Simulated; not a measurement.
# CmO2, PBE +U: a self-consistent calculation at fixed positions

Program: an electronic-structure code (development build), plane waves with its own PAW datasets. The cell is a known structure type with other elements put in, at an estimated volume. It was generated, and needn't be a real material.

## Input

Lengths are in Å, energies in eV and positions fractional. Keys for the starting density, mixing and convergence are left out.

```yaml
crystal:
  lattice:
    - [0.0, 2.73318068, 2.73318068]
    - [2.73318068, 0.0, 2.73318068]
    - [2.73318068, 2.73318068, 0.0]
  atoms:
    - { symbol: Cm, position: [0.0, 0.0, 0.0], spin: 6.0 }
    - { symbol: O, position: [0.25, 0.25, 0.25] }
    - { symbol: O, position: [0.75, 0.75, 0.75] }
kpoints:
  mp_grid: { grid: [6, 6, 6], shift: [0.0, 0.0, 0.0] }
magnetization:
  spin_polarized: true
scf:
  occupations: { method: gaussian, width: 0.0175 }
hamiltonian:
  pseudopotentials: { kind: paw }
  xc: pbe
  hubbard:
    projectors: all-electron-ortho-atomic
    sites: [{ species: Cm, l: f, u_eff: 6.12 }]
basis:
  ecutwfc: 420
```

## Result

- Free energy: -17331.2239 eV per cell, -5777.0746 eV per atom (its zero depends on the PAW datasets)
- Energy extrapolated to zero smearing: -17331.2235 eV per cell
- Valence electrons: 30
- k-points at the start of the run: 16
- Spin: collinear
- Total spin moment of the cell: about 6.0 μB

Electrons near each atom are the smooth valence density's integral over a sphere (radii in Å: Cm 1.40, O 0.95). The spheres may overlap, only waves up to 11 Å⁻¹ are summed, and the values aren't ionic charges. The spin moments are the program's own, from other spheres that don't overlap.

| Atom | Electrons | Spin moment, μB |
|---|---|---|
| Cm 1 | 15.45 | 6.30 |
| O 2 | 5.64 | -0.41 |
| O 3 | 5.64 | -0.41 |

Eigenvalues of the Hubbard occupation matrices (spin up; spin down):

- Cm 1 5f: 0.92 0.98 0.98 0.98 1.00 1.00 1.00; 0.01 0.01 0.01 0.02 0.02 0.02 0.05

Long-wave Fourier components of the smooth valence density, as its integral over the cell times exp(-iG·r), in electrons:

| h k l | d, Å | Re | Im |
|---|---|---|---|
| 0 0 1 | 3.156 | 10.1 | 0.00 |
| 0 1 0 | 3.156 | 10.1 | 0.00 |
| 1 0 0 | 3.156 | 10.1 | 0.00 |
| 1 1 1 | 3.156 | 10.1 | 0.00 |
| 0 1 1 | 2.733 | 0.20 | 0.00 |
| 1 0 1 | 2.733 | 0.20 | 0.00 |
| 1 1 0 | 2.733 | 0.20 | 0.00 |
| 0 1 -1 | 1.933 | 10.8 | 0.00 |
| 1 0 -1 | 1.933 | 10.8 | 0.00 |
| 1 1 2 | 1.933 | 10.8 | 0.00 |
| 1 2 1 | 1.933 | 10.8 | 0.00 |
| 1 -1 0 | 1.933 | 10.8 | 0.00 |
| 2 1 1 | 1.933 | 10.8 | 0.00 |
| 0 1 2 | 1.648 | 3.55 | 0.00 |

This state isn't known to be the ground state. An open f shell has many self-consistent states, and a run often ends in a higher one.
